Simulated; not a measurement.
# S6CdAu, PBE: a self-consistent calculation at fixed positions

Program: an electronic-structure code (development build), plane waves with its own PAW datasets. The cell is a known structure type with other elements put in, then strained and with its atoms displaced. It was generated, and needn't be a real material.

## Input

Lengths are in Å, energies in eV and positions fractional. Keys for the starting density, mixing and convergence are left out.

```yaml
crystal:
  lattice:
    - [6.123971, 0.020688, 0.108049]
    - [-3.044069, 5.366131, -0.038881]
    - [-2.953109, 1.798468, 5.745288]
  atoms:
    - { symbol: S, position: [0.256683, 0.085661, 0.808089] }
    - { symbol: S, position: [0.865524, 0.369041, 0.834925] }
    - { symbol: S, position: [0.634076, 0.748186, 0.83715] }
    - { symbol: S, position: [0.749813, 0.924362, 0.216611] }
    - { symbol: S, position: [0.127782, 0.644708, 0.213327] }
    - { symbol: S, position: [0.352754, 0.29105, 0.206253] }
    - { symbol: Cd, position: [0.538684, 0.563687, 0.461611] }
    - { symbol: Au, position: [0.996306, 0.967367, 0.062182] }
kpoints:
  mp_grid: { grid: [4, 4, 3], shift: [0.5, 0.5, 0.5] }
magnetization:
  spin_polarized: false
scf:
  occupations: { method: gaussian, width: 0.2543 }
  lower_state_search: "off"
hamiltonian:
  pseudopotentials: { kind: paw }
  xc: pbe
basis:
  ecutwfc: 420
```

## Result

- Free energy: -26807.8319 eV per cell, -3350.9790 eV per atom (its zero depends on the PAW datasets)
- Energy extrapolated to zero smearing: -26807.6743 eV per cell
- Valence electrons: 75
- k-points at the start of the run: 24
- Spin: not polarised

Electrons near each atom are the smooth valence density's integral over a sphere (radii in Å: S 1.32, Cd 1.40, Au 1.40). The spheres may overlap, only waves up to 11 Å⁻¹ are summed, and the values aren't ionic charges.

| Atom | Electrons |
|---|---|
| S 1 | 4.97 |
| S 2 | 4.97 |
| S 3 | 5.13 |
| S 4 | 5.76 |
| S 5 | 5.32 |
| S 6 | 5.20 |
| Cd 7 | 18.91 |
| Au 8 | 18.67 |

Long-wave Fourier components of the smooth valence density, as its integral over the cell times exp(-iG·r), in electrons:

| h k l | d, Å | Re | Im |
|---|---|---|---|
| 0 0 1 | 5.792 | 7.98 | -11.7 |
| 1 0 0 | 5.148 | -0.66 | 4.37 |
| 0 1 0 | 5.128 | 0.51 | 9.97 |
| 1 -1 -1 | 5.034 | -3.94 | 5.62 |
| 1 -1 0 | 4.585 | 33.5 | 0.53 |
| 0 1 1 | 4.583 | 32.8 | -4.66 |
| 1 0 -1 | 4.479 | 31.2 | -0.15 |
| 1 0 1 | 3.425 | 23.6 | -4.28 |
| 0 1 -1 | 3.370 | 20.0 | -2.12 |
| 1 -1 -2 | 3.316 | 21.8 | 2.66 |
| 1 1 0 | 3.102 | 16.8 | -5.02 |
| 1 -2 -1 | 3.084 | 17.5 | 2.11 |
| 2 -1 -1 | 3.061 | 15.7 | -3.29 |
| 1 -1 1 | 2.945 | -0.54 | -11.5 |

This state isn't known to be the ground state.
